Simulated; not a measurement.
# Pd2Co2O4, r2SCAN: a self-consistent calculation at fixed positions

Program: an electronic-structure code (development build), plane waves with its own PAW datasets. The cell matches entry 4515175 of the Crystallography Open Database, at 1.049 times its volume per atom.

## Input

Lengths are in Å, energies in eV and positions fractional. Keys for the starting density, mixing and convergence are left out.

```yaml
crystal:
  lattice:
    - [1.44521846, -0.8343965, 12.11037191]
    - [-1.44521846, 0.8343965, 6.05518596]
    - [1.44521846, 2.50318949, 0.0]
  atoms:
    - { symbol: Pd, position: [0.0, 0.0, 0.0] }
    - { symbol: Pd, position: [0.5, 0.0, 0.5] }
    - { symbol: Co, position: [0.0, 0.5, 0.5] }
    - { symbol: Co, position: [0.5, 0.5, 0.0] }
    - { symbol: O, position: [0.11215, 0.11215, 0.0] }
    - { symbol: O, position: [0.61215, 0.11215, 0.5] }
    - { symbol: O, position: [0.38785, 0.88785, 0.5] }
    - { symbol: O, position: [0.88785, 0.88785, 0.0] }
kpoints:
  mp_grid: { grid: [4, 7, 6], shift: [0.5, 0.5, 0.0] }
magnetization:
  spin_polarized: true
scf:
  occupations: { method: gaussian, width: 0.2504 }
hamiltonian:
  pseudopotentials: { kind: paw }
  xc: r2scan
basis:
  ecutwfc: 500
```

## Result

- Free energy: -26506.8583 eV per cell, -3313.3573 eV per atom (its zero depends on the PAW datasets)
- Energy extrapolated to zero smearing: -26506.8438 eV per cell
- Valence electrons: 94
- k-points at the start of the run: 56
- Spin: collinear, with every site's spin moment under 0.01 μB

Electrons near each atom are the smooth valence density's integral over a sphere (radii in Å: Pd 1.40, Co 1.39, O 0.95). The spheres may overlap, only waves up to 11 Å⁻¹ are summed, and the values aren't ionic charges.

| Atom | Electrons |
|---|---|
| Pd 1 | 17.27 |
| Pd 2 | 17.27 |
| Co 3 | 17.56 |
| Co 4 | 17.56 |
| O 5 | 5.71 |
| O 6 | 5.71 |
| O 7 | 5.71 |
| O 8 | 5.71 |

Long-wave Fourier components of the smooth valence density, as its integral over the cell times exp(-iG·r), in electrons:

| h k l | d, Å | Re | Im |
|---|---|---|---|
| 2 1 0 | 6.055 | -10.6 | 0.00 |
| 4 2 0 | 3.028 | 40.3 | 0.00 |
| 0 1 0 | 2.480 | 8.58 | 0.00 |
| 1 0 -1 | 2.480 | 8.56 | 0.00 |
| 1 0 1 | 2.480 | 8.56 | 0.00 |
| 2 0 0 | 2.413 | 43.2 | 0.00 |
| 1 1 1 | 2.413 | 43.2 | 0.00 |
| 1 1 -1 | 2.413 | 43.2 | 0.00 |
| 2 2 0 | 2.192 | 24.7 | 0.00 |
| 3 1 1 | 2.192 | 24.6 | 0.00 |
| 3 1 -1 | 2.192 | 24.6 | 0.00 |
| 4 1 0 | 2.061 | -15.6 | 0.00 |
| 3 2 1 | 2.061 | -15.6 | 0.00 |
| 3 2 -1 | 2.061 | -15.6 | 0.00 |

This state isn't known to be the ground state.
